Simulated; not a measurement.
# Zr2Sb2Au2, a composed functional: a self-consistent calculation at fixed positions

Program: an electronic-structure code (development build), plane waves with its own PAW datasets. The cell is a known structure type with other elements put in, at an estimated volume. It was generated, and needn't be a real material.

## Input

Lengths are in Å, energies in eV and positions fractional. Keys for the starting density, mixing and convergence are left out.

```yaml
crystal:
  lattice:
    - [2.222256, 3.84906, 0.0]
    - [-2.222256, 3.84906, 0.0]
    - [0.0, 0.0, 7.062403]
  atoms:
    - { symbol: Zr, position: [0.0, 0.0, 0.0012] }
    - { symbol: Zr, position: [0.0, 0.0, 0.5012] }
    - { symbol: Sb, position: [0.3333, 0.3334, 0.298] }
    - { symbol: Sb, position: [0.6666, 0.6667, 0.798] }
    - { symbol: Au, position: [0.3333, 0.3334, 0.7] }
    - { symbol: Au, position: [0.6666, 0.6667, 0.2] }
kpoints:
  mp_grid: { grid: [5, 5, 3], shift: [0.0, 0.0, 0.0] }
magnetization:
  spin_polarized: false
scf:
  occupations: { method: fermi_dirac }
  lower_state_search: "off"
hamiltonian:
  pseudopotentials: { kind: paw }
  xc: { exchange: b88, correlation: lda }
basis:
  ecutwfc: 420
```

## Result

- Free energy: -48178.0986 eV per cell, -8029.6831 eV per atom (its zero depends on the PAW datasets)
- Energy extrapolated to zero smearing: -48178.0112 eV per cell
- Valence electrons: 92
- k-points at the start of the run: 24
- Spin: not polarised

Electrons near each atom are the smooth valence density's integral over a sphere (radii in Å: Zr 1.40, Sb 1.40, Au 1.40). The spheres may overlap, only waves up to 11 Å⁻¹ are summed, and the values aren't ionic charges.

| Atom | Electrons |
|---|---|
| Zr 1 | 10.11 |
| Zr 2 | 10.11 |
| Sb 3 | 13.46 |
| Sb 4 | 13.46 |
| Au 5 | 18.19 |
| Au 6 | 18.19 |

Long-wave Fourier components of the smooth valence density, as its integral over the cell times exp(-iG·r), in electrons:

| h k l | d, Å | Re | Im |
|---|---|---|---|
| 0 1 0 | 3.849 | -9.45 | 0.01 |
| 1 0 0 | 3.849 | -9.45 | -0.01 |
| 1 1 0 | 3.849 | -9.43 | 0.00 |
| 0 0 2 | 3.531 | -24.1 | -4.41 |
| 0 1 1 | 3.380 | 5.12 | 11.9 |
| 0 1 -1 | 3.380 | -5.12 | 12.0 |
| 1 0 1 | 3.380 | 5.12 | 12.0 |
| 1 0 -1 | 3.380 | -5.12 | 11.9 |
| 1 1 1 | 3.380 | -5.12 | -12.0 |
| 1 1 -1 | 3.380 | 5.12 | -12.0 |
| 0 1 2 | 2.602 | 24.5 | 1.39 |
| 0 1 -2 | 2.602 | 24.5 | -1.40 |
| 1 0 2 | 2.602 | 24.5 | 1.40 |
| 1 0 -2 | 2.602 | 24.5 | -1.39 |

This state isn't known to be the ground state.
